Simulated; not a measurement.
# Cu2Ga2S4, r2SCAN: a self-consistent calculation at fixed positions

Program: an electronic-structure code (development build), plane waves with its own PAW datasets. The cell is strained, with displaced atoms. It was generated, and needn't be a real material.

## Input

Lengths are in Å, energies in eV and positions fractional. Keys for the starting density, mixing and convergence are left out.

```yaml
crystal:
  lattice:
    - [0.013785, 5.299798, 0.049654]
    - [5.510682, 0.013785, 0.15975]
    - [2.605797, 2.608167, -5.067663]
  atoms:
    - { symbol: Cu, position: [0.026268, 0.958539, 0.033981] }
    - { symbol: Cu, position: [0.763383, 0.216766, 0.486588] }
    - { symbol: Ga, position: [0.50083, 0.538612, 0.968968] }
    - { symbol: Ga, position: [0.260931, 0.736513, 0.51435] }
    - { symbol: S, position: [0.380272, 0.417313, 0.744644] }
    - { symbol: S, position: [0.618669, 0.127375, 0.260843] }
    - { symbol: S, position: [0.837215, 0.804523, 0.78138] }
    - { symbol: S, position: [0.109061, 0.609712, 0.304795] }
kpoints:
  mp_grid: { grid: [4, 4, 4], shift: [0.0, 0.5, 0.0] }
magnetization:
  spin_polarized: true
scf:
  occupations: { method: fermi_dirac }
hamiltonian:
  pseudopotentials: { kind: paw }
  xc: r2scan
basis:
  ecutwfc: 500
```

## Result

- Free energy: -24469.1392 eV per cell, -3058.6424 eV per atom (its zero depends on the PAW datasets)
- Energy extrapolated to zero smearing: -24469.1392 eV per cell
- Valence electrons: 88
- k-points at the start of the run: 32
- Spin: collinear, with every site's spin moment under 0.01 μB

Electrons near each atom are the smooth valence density's integral over a sphere (radii in Å: Cu 1.40, Ga 1.40, S 1.32). The spheres may overlap, only waves up to 11 Å⁻¹ are summed, and the values aren't ionic charges.

| Atom | Electrons |
|---|---|
| Cu 1 | 18.47 |
| Cu 2 | 18.72 |
| Ga 3 | 12.82 |
| Ga 4 | 12.66 |
| S 5 | 5.71 |
| S 6 | 5.54 |
| S 7 | 5.78 |
| S 8 | 5.61 |

Long-wave Fourier components of the smooth valence density, as the integral over the cell of the density times exp(-iG·r), in electrons:

| h k l | d, Å | Re | Im |
|---|---|---|---|
| 0 0 1 | 5.165 | -1.60 | -1.80 |
| 0 1 0 | 4.981 | 5.67 | 2.97 |
| 1 0 0 | 4.751 | 5.71 | 4.28 |
| 0 1 1 | 4.742 | 0.03 | 4.52 |
| 1 0 1 | 4.680 | 6.08 | -13.8 |
| 1 1 1 | 3.825 | 0.75 | -6.46 |
| 1 -1 0 | 3.809 | -1.04 | 1.82 |
| 1 1 0 | 3.157 | 46.2 | 11.9 |
| 1 -1 1 | 3.107 | 44.9 | 0.46 |
| 1 -1 -1 | 3.026 | 47.8 | -19.2 |
| 0 1 -1 | 3.000 | 6.88 | 17.7 |
| 1 1 2 | 2.997 | 44.1 | -10.7 |
| 1 0 -1 | 2.912 | 3.19 | -1.39 |
| 1 0 2 | 2.863 | 1.06 | -4.71 |

This state isn't known to be the ground state.
